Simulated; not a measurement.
# N2Bi2Ca6, r2SCAN: a self-consistent calculation at fixed positions

Program: an electronic-structure code (development build), plane waves with its own PAW datasets. The cell is a slab in vacuum. It was generated, and needn't be a real material.

## Input

Lengths are in Å, energies in eV and positions fractional. Keys for the starting density, mixing and convergence are left out.

```yaml
crystal:
  lattice:
    - [4.868361, 0.0, 0.0]
    - [-0.042976, -4.808527, 0.0]
    - [0.0, 0.0, 21.584837]
  atoms:
    - { symbol: "N", position: [0.510926, 0.456017, 0.05088] }
    - { symbol: "N", position: [0.508376, 0.471312, 0.276684] }
    - { symbol: Bi, position: [0.988824, 0.987078, 0.163435] }
    - { symbol: Bi, position: [0.986388, 0.950791, 0.385112] }
    - { symbol: Ca, position: [0.509099, 0.487927, 0.164769] }
    - { symbol: Ca, position: [0.49983, 0.476119, 0.391799] }
    - { symbol: Ca, position: [0.506254, 0.015355, 0.051904] }
    - { symbol: Ca, position: [0.487374, 0.963776, 0.28145] }
    - { symbol: Ca, position: [0.005612, 0.495055, 0.057949] }
    - { symbol: Ca, position: [0.999416, 0.459118, 0.283679] }
kpoints:
  mp_grid: { grid: [4, 4, 1], shift: [0.0, 0.5, 0.0] }
magnetization:
  spin_polarized: false
scf:
  occupations: { method: fermi_dirac }
  lower_state_search: "off"
hamiltonian:
  pseudopotentials: { kind: paw }
  xc: r2scan
basis:
  ecutwfc: 500
```

## Result

- Free energy: -36530.9578 eV per cell, -3653.0958 eV per atom (its zero depends on the PAW datasets)
- Energy extrapolated to zero smearing: -36530.9430 eV per cell
- Valence electrons: 100
- k-points at the start of the run: 8
- Spin: not polarised

Electrons near each atom are the smooth valence density's integral over a sphere (radii in Å: N 1.02, Bi 1.40, Ca 1.40). The spheres may overlap, only waves up to 11 Å⁻¹ are summed, and the values aren't ionic charges.

| Atom | Electrons |
|---|---|
| N 1 | 4.75 |
| N 2 | 4.79 |
| Bi 3 | 13.04 |
| Bi 4 | 13.02 |
| Ca 5 | 8.53 |
| Ca 6 | 8.39 |
| Ca 7 | 8.64 |
| Ca 8 | 8.56 |
| Ca 9 | 8.51 |
| Ca 10 | 8.55 |

Long-wave Fourier components of the smooth valence density, as its integral over the cell times exp(-iG·r), in electrons:

| h k l | d, Å | Re | Im |
|---|---|---|---|
| 0 0 1 | 21.585 | 12.3 | -69.6 |
| 0 0 2 | 10.792 | -10.9 | -3.36 |
| 0 0 3 | 7.195 | 13.5 | -20.5 |
| 0 0 4 | 5.396 | -11.5 | -11.9 |
| 1 0 0 | 4.868 | -1.24 | 2.29 |
| 0 1 0 | 4.809 | -1.48 | -0.52 |
| 1 0 1 | 4.749 | -3.36 | -0.19 |
| 1 0 -1 | 4.749 | -6.35 | 0.83 |
| 0 1 1 | 4.694 | -3.80 | -3.37 |
| 0 1 -1 | 4.694 | -4.17 | -3.67 |
| 1 0 2 | 4.438 | -0.97 | 1.66 |
| 1 0 -2 | 4.438 | -1.86 | -1.38 |
| 0 1 2 | 4.392 | -3.77 | 0.76 |
| 0 1 -2 | 4.392 | 2.02 | -2.24 |

This state isn't known to be the ground state.
